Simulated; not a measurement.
# InRuSc2Br, r2SCAN +U: a self-consistent calculation at fixed positions

Program: an electronic-structure code (development build), plane waves with its own PAW datasets. The cell is a crystal's, with a point defect. It was generated, and needn't be a real material.

## Input

Lengths are in Å, energies in eV and positions fractional. Keys for the starting density, mixing and convergence are left out.

```yaml
crystal:
  lattice:
    - [3.826146, -0.050083, 0.004516]
    - [-0.050083, 3.721661, -0.023009]
    - [0.009643, -0.049131, 8.141727]
  atoms:
    - { symbol: In, position: [0.025708, 0.978751, 0.506249] }
    - { symbol: Ru, position: [0.000187, 0.069791, 0.004024] }
    - { symbol: Sc, position: [0.505065, 0.513096, 0.190689] }
    - { symbol: Sc, position: [0.555614, 0.449515, 0.765871] }
    - { symbol: Br, position: [0.024505, 0.489165, 0.609088] }
kpoints:
  mp_grid: { grid: [5, 5, 3], shift: [0.0, 0.5, 0.5] }
magnetization:
  spin_polarized: false
scf:
  occupations: { method: fermi_dirac }
  lower_state_search: "off"
hamiltonian:
  pseudopotentials: { kind: paw }
  xc: r2scan
  hubbard:
    projectors: all-electron-ortho-atomic
    sites: [{ species: Ru, l: d, u_eff: 0.92 }]
basis:
  ecutwfc: 500
```

## Result

- Free energy: -18566.4794 eV per cell, -3713.2959 eV per atom (its zero depends on the PAW datasets)
- Energy extrapolated to zero smearing: -18566.4456 eV per cell
- Valence electrons: 58
- k-points at the start of the run: 38
- Spin: not polarised

Electrons near each atom are the smooth valence density's integral over a sphere (radii in Å: In 1.40, Ru 1.40, Sc 1.40, Br 1.40). The spheres may overlap, only waves up to 11 Å⁻¹ are summed, and the values aren't ionic charges.

| Atom | Electrons |
|---|---|
| In 1 | 12.46 |
| Ru 2 | 14.76 |
| Sc 3 | 9.23 |
| Sc 4 | 9.88 |
| Br 5 | 7.51 |

Eigenvalues of the Hubbard occupation matrices (for one spin):

- Ru 2 4d: 0.57 0.68 0.84 0.84 0.85

Long-wave Fourier components of the smooth valence density, as its integral over the cell times exp(-iG·r), in electrons:

| h k l | d, Å | Re | Im |
|---|---|---|---|
| 0 0 1 | 8.141 | 3.05 | 4.64 |
| 0 0 2 | 4.071 | 8.92 | -9.16 |
| 1 0 0 | 3.825 | 9.99 | 0.79 |
| 0 1 0 | 3.720 | 1.19 | -5.71 |
| 1 0 1 | 3.465 | -5.18 | 4.13 |
| 1 0 -1 | 3.459 | -1.49 | 0.06 |
| 0 1 -1 | 3.400 | -1.95 | -3.18 |
| 0 1 1 | 3.368 | 3.41 | -7.91 |
| 1 0 2 | 2.791 | 25.3 | -3.78 |
| 1 0 -2 | 2.785 | 26.6 | -2.94 |
| 0 1 -2 | 2.763 | 23.8 | -5.87 |
| 0 1 2 | 2.730 | 24.3 | 2.96 |
| 0 0 3 | 2.714 | -3.88 | -0.93 |
| 1 -1 0 | 2.703 | 22.2 | -1.04 |

This state isn't known to be the ground state.
